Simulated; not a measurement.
# Tl2As2Na2, a composed functional: a self-consistent calculation at fixed positions

Program: an electronic-structure code (development build), plane waves with its own PAW datasets. The cell is a known structure type with other elements put in, at an estimated volume, with no exact symmetry. It was generated, and needn't be a real material.

## Input

Lengths are in Å, energies in eV and positions fractional. Keys for the starting density, mixing and convergence are left out.

```yaml
crystal:
  lattice:
    - [1.93873305, 3.62701745, 0.14947004]
    - [-2.0120322, 3.66933709, -0.0046286]
    - [0.45158665, 0.24506262, 12.17609416]
  atoms:
    - { symbol: Tl, position: [0.005586, 0.012611, 0.343086] }
    - { symbol: Tl, position: [0.927866, 0.024481, 0.865443] }
    - { symbol: As, position: [0.378642, 0.283938, 0.4819] }
    - { symbol: As, position: [0.698272, 0.660718, 0.955391] }
    - { symbol: Na, position: [0.712263, 0.638725, 0.654279] }
    - { symbol: Na, position: [0.366916, 0.311121, 0.141056] }
kpoints:
  mp_grid: { grid: [5, 5, 2], shift: [0.0, 0.5, 0.0] }
magnetization:
  spin_polarized: false
scf:
  occupations: { method: fermi_dirac }
  lower_state_search: "off"
hamiltonian:
  pseudopotentials: { kind: paw }
  xc: { exchange: { slater: 0.67, rpw86: 0.33 }, correlation: lyp }
basis:
  ecutwfc: 420
```

## Result

- Free energy: -34897.3092 eV per cell, -5816.2182 eV per atom (its zero depends on the PAW datasets)
- Energy extrapolated to zero smearing: -34897.2517 eV per cell
- Valence electrons: 74
- k-points at the start of the run: 26
- Spin: not polarised

Electrons near each atom are the smooth valence density's integral over a sphere (radii in Å: Tl 1.40, As 1.40, Na 1.40). The spheres may overlap, only waves up to 11 Å⁻¹ are summed, and the values aren't ionic charges.

| Atom | Electrons |
|---|---|
| Tl 1 | 11.29 |
| Tl 2 | 11.49 |
| As 3 | 13.84 |
| As 4 | 14.15 |
| Na 5 | 8.22 |
| Na 6 | 8.20 |

Long-wave Fourier components of the smooth valence density, as its integral over the cell times exp(-iG·r), in electrons:

| h k l | d, Å | Re | Im |
|---|---|---|---|
| 0 0 1 | 12.142 | 1.45 | 1.74 |
| 0 0 2 | 6.071 | 14.4 | 15.6 |
| 0 0 3 | 4.047 | -1.19 | 6.69 |
| 1 1 0 | 3.645 | -4.21 | 2.97 |
| 1 1 1 | 3.532 | 10.6 | -11.7 |
| 0 1 0 | 3.501 | 0.56 | -4.38 |
| 1 1 -1 | 3.452 | -10.3 | -5.01 |
| 1 0 0 | 3.434 | -2.72 | 7.52 |
| 0 1 -1 | 3.408 | 11.2 | 15.6 |
| 1 0 1 | 3.382 | -13.2 | 13.5 |
| 0 1 1 | 3.322 | -14.1 | 7.94 |
| 1 0 -1 | 3.232 | 18.3 | 11.2 |
| 1 1 2 | 3.184 | -10.8 | 18.1 |
| 1 0 2 | 3.106 | -17.4 | 15.1 |

This state isn't known to be the ground state.
